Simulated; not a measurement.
# ReGa2Si2, a composed functional: a self-consistent calculation at fixed positions

Program: an electronic-structure code (development build), plane waves with its own PAW datasets. The cell is a crystal's, with a point defect. It was generated, and needn't be a real material.

## Input

Lengths are in Å, energies in eV and positions fractional. Keys for the starting density, mixing and convergence are left out.

```yaml
crystal:
  lattice:
    - [3.271967, -0.01146, -9.6e-05]
    - [-0.01146, 3.261234, 0.001152]
    - [-0.000243, 0.002904, 8.222697]
  atoms:
    - { symbol: Re, position: [0.253961, 0.272269, 0.271223] }
    - { symbol: Ga, position: [0.243472, 0.250171, 0.912564] }
    - { symbol: Ga, position: [0.760372, 0.760055, 0.088396] }
    - { symbol: Si, position: [0.752157, 0.752292, 0.41714] }
    - { symbol: Si, position: [0.247622, 0.258089, 0.592462] }
kpoints:
  mp_grid: { grid: [6, 6, 3], shift: [0.0, 0.5, 0.0] }
magnetization:
  spin_polarized: false
scf:
  occupations: { method: fermi_dirac }
  lower_state_search: "off"
hamiltonian:
  pseudopotentials: { kind: paw }
  xc: { exchange: slater, correlation: lda }
basis:
  ecutwfc: 420
```

## Result

- Free energy: -19237.9349 eV per cell, -3847.5870 eV per atom (its zero depends on the PAW datasets)
- Energy extrapolated to zero smearing: -19237.8966 eV per cell
- Valence electrons: 49
- k-points at the start of the run: 54
- Spin: not polarised

Electrons near each atom are the smooth valence density's integral over a sphere (radii in Å: Re 1.40, Ga 1.40, Si 1.40). The spheres may overlap, only waves up to 11 Å⁻¹ are summed, and the values aren't ionic charges.

| Atom | Electrons |
|---|---|
| Re 1 | 13.74 |
| Ga 2 | 11.94 |
| Ga 3 | 12.27 |
| Si 4 | 3.60 |
| Si 5 | 3.13 |

Long-wave Fourier components of the smooth valence density, as its integral over the cell times exp(-iG·r), in electrons:

| h k l | d, Å | Re | Im |
|---|---|---|---|
| 0 0 1 | 8.223 | 13.3 | -13.5 |
| 0 0 2 | 4.111 | 0.84 | 2.69 |
| 1 0 0 | 3.272 | 0.83 | -8.91 |
| 0 1 0 | 3.261 | -0.72 | -8.80 |
| 1 0 -1 | 3.040 | -1.56 | 0.97 |
| 1 0 1 | 3.040 | 3.22 | 1.14 |
| 0 1 1 | 3.032 | 3.14 | 1.87 |
| 0 1 -1 | 3.031 | -1.78 | 0.21 |
| 0 0 3 | 2.741 | 1.62 | 6.65 |
| 1 0 -2 | 2.560 | -15.0 | 6.69 |
| 1 0 2 | 2.560 | 16.1 | 6.23 |
| 0 1 2 | 2.556 | 16.6 | 5.68 |
| 0 1 -2 | 2.554 | -14.4 | 7.07 |
| 1 -1 0 | 2.318 | 22.0 | 1.01 |

This state isn't known to be the ground state.
